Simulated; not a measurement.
# Rh3NdOs, PBE +U: a self-consistent calculation at fixed positions

Program: an electronic-structure code (development build), plane waves with its own PAW datasets. The cell is a known structure type with other elements put in, at an estimated volume. It was generated, and needn't be a real material.

## Input

Lengths are in Å, energies in eV and positions fractional. Keys for the starting density, mixing and convergence are left out.

```yaml
crystal:
  lattice:
    - [4.30234761, 0.0, 0.0]
    - [0.0, 4.30234761, 0.0]
    - [0.0, 0.0, 4.30234761]
  atoms:
    - { symbol: Rh, position: [0.0, 0.5, 0.5], spin: 1.0 }
    - { symbol: Rh, position: [0.5, 0.0, 0.5], spin: 1.0 }
    - { symbol: Rh, position: [0.5, 0.5, 0.0], spin: 1.0 }
    - { symbol: Nd, position: [0.0, 0.0, 0.0], spin: 3.0 }
    - { symbol: Os, position: [0.5, 0.5, 0.5], spin: 2.0 }
kpoints:
  mp_grid: { grid: [4, 4, 4], shift: [0.5, 0.5, 0.5] }
magnetization:
  spin_polarized: true
scf:
  occupations: { method: fermi_dirac, width: 0.0783 }
hamiltonian:
  pseudopotentials: { kind: paw }
  xc: pbe
  hubbard:
    projectors: atomic
    sites:
      - { species: Nd, l: f, u_eff: 2.19 }
      - { species: Rh, l: d, u_eff: 0.61 }
basis:
  ecutwfc: 420
```

## Result

- Free energy: -37915.2474 eV per cell, -7583.0495 eV per atom (its zero depends on the PAW datasets)
- Energy extrapolated to zero smearing: -37915.1895 eV per cell
- Valence electrons: 81
- k-points at the start of the run: 32 (the crystal's symmetry wasn't imposed)
- Spin: collinear
- Total spin moment of the cell: about 3.4 μB

Electrons near each atom are the smooth valence density's integral over a sphere (radii in Å: Rh 1.40, Nd 1.40, Os 1.40). The spheres may overlap, only waves up to 11 Å⁻¹ are summed, and the values aren't ionic charges. The spin moments are the program's own, from other spheres that don't overlap.

| Atom | Electrons | Spin moment, μB |
|---|---|---|
| Rh 1 | 17.23 | 0.01 |
| Rh 2 | 17.23 | 0.01 |
| Rh 3 | 17.23 | 0.01 |
| Nd 4 | 11.63 | 3.14 |
| Os 5 | 17.06 | 0.01 |

Long-wave Fourier components of the smooth valence density, as its integral over the cell times exp(-iG·r), in electrons:

| h k l | d, Å | Re | Im |
|---|---|---|---|
| 0 0 1 | 4.302 | -16.0 | 0.00 |
| 0 1 0 | 4.302 | -16.0 | 0.00 |
| 1 0 0 | 4.302 | -16.0 | 0.00 |
| 0 1 1 | 3.042 | 4.95 | 0.00 |
| 0 1 -1 | 3.042 | 4.95 | 0.00 |
| 1 0 1 | 3.042 | 4.95 | 0.00 |
| 1 0 -1 | 3.042 | 4.95 | 0.00 |
| 1 1 0 | 3.042 | 4.95 | 0.00 |
| 1 -1 0 | 3.042 | 4.95 | 0.00 |
| 1 1 1 | 2.484 | 24.5 | 0.00 |
| 1 1 -1 | 2.484 | 24.5 | 0.00 |
| 1 -1 1 | 2.484 | 24.5 | 0.00 |
| 1 -1 -1 | 2.484 | 24.5 | 0.00 |
| 0 0 2 | 2.151 | 31.9 | 0.00 |

This state isn't known to be the ground state. An open f shell has many self-consistent states, and a run often ends in a higher one.
